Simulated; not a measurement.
# AuF5Cu, HSE06: a self-consistent calculation at fixed positions

Program: an electronic-structure code (development build), plane waves with its own PAW datasets. The cell is strained, with displaced atoms. It was generated, and needn't be a real material.

## Input

Lengths are in Å, energies in eV and positions fractional. Keys for the starting density, mixing and convergence are left out.

```yaml
crystal:
  lattice:
    - [5.392627, -0.050526, 0.155091]
    - [-0.014124, 4.912014, 0.126346]
    - [-0.442617, -1.009248, 3.37117]
  atoms:
    - { symbol: Au, position: [0.989485, 0.002801, 0.015863] }
    - { symbol: F, position: [0.142222, 0.269872, 0.786225] }
    - { symbol: F, position: [0.859796, 0.751452, 0.205292] }
    - { symbol: F, position: [0.508089, 0.506302, 0.502572] }
    - { symbol: F, position: [0.701403, 0.140871, 0.887964] }
    - { symbol: F, position: [0.304013, 0.888968, 0.133271] }
    - { symbol: Cu, position: [0.507248, 0.499497, 0.987495] }
kpoints:
  mp_grid: { grid: [2, 3, 4], shift: [0, 0, 0] }
magnetization:
  spin_polarized: false
scf:
  occupations: { method: fermi_dirac }
hamiltonian:
  pseudopotentials: { kind: paw }
  xc: hse06
basis:
  ecutwfc: 420
```

## Result

The hybrid ran on the mesh above. Its free energy and density were then corrected to a 4×4×5 mesh, by adding the change that a PBE run showed between the two meshes.

- Free energy: -23809.9786 eV per cell, -3401.4255 eV per atom (its zero depends on the PAW datasets)
- Valence electrons: 73
- k-points at the start of the run: 14
- Spin: not polarised

Electrons near each atom are the smooth valence density's integral over a sphere (radii in Å: Au 1.40, F 0.96, Cu 1.40). The spheres may overlap, only waves up to 11 Å⁻¹ are summed, and the values aren't ionic charges.

| Atom | Electrons |
|---|---|
| Au 1 | 19.28 |
| F 2 | 6.76 |
| F 3 | 6.92 |
| F 4 | 6.83 |
| F 5 | 6.89 |
| F 6 | 6.81 |
| Cu 7 | 19.17 |

Long-wave Fourier components of the smooth valence density, as its integral over the cell times exp(-iG·r), in electrons:

| h k l | d, Å | Re | Im |
|---|---|---|---|
| 1 0 0 | 5.367 | -3.66 | 2.11 |
| 0 1 0 | 4.742 | 0.33 | -0.89 |
| 1 -1 0 | 3.622 | 32.6 | 0.00 |
| 1 1 0 | 3.489 | 29.7 | -0.47 |
| 0 0 1 | 3.408 | 32.9 | -0.41 |
| 0 1 -1 | 3.192 | -7.92 | 3.00 |
| 1 0 -1 | 3.018 | 0.80 | 3.92 |
| 1 1 -1 | 2.831 | 21.4 | 0.71 |
| 1 0 1 | 2.753 | 2.19 | -0.19 |
| 2 0 0 | 2.683 | 18.9 | -0.07 |
| 1 -1 1 | 2.663 | 4.44 | -0.13 |
| 0 1 1 | 2.477 | 19.7 | -4.35 |
| 2 -1 0 | 2.374 | -0.36 | 3.33 |
| 0 2 0 | 2.371 | 17.2 | 0.66 |

This state isn't known to be the ground state.
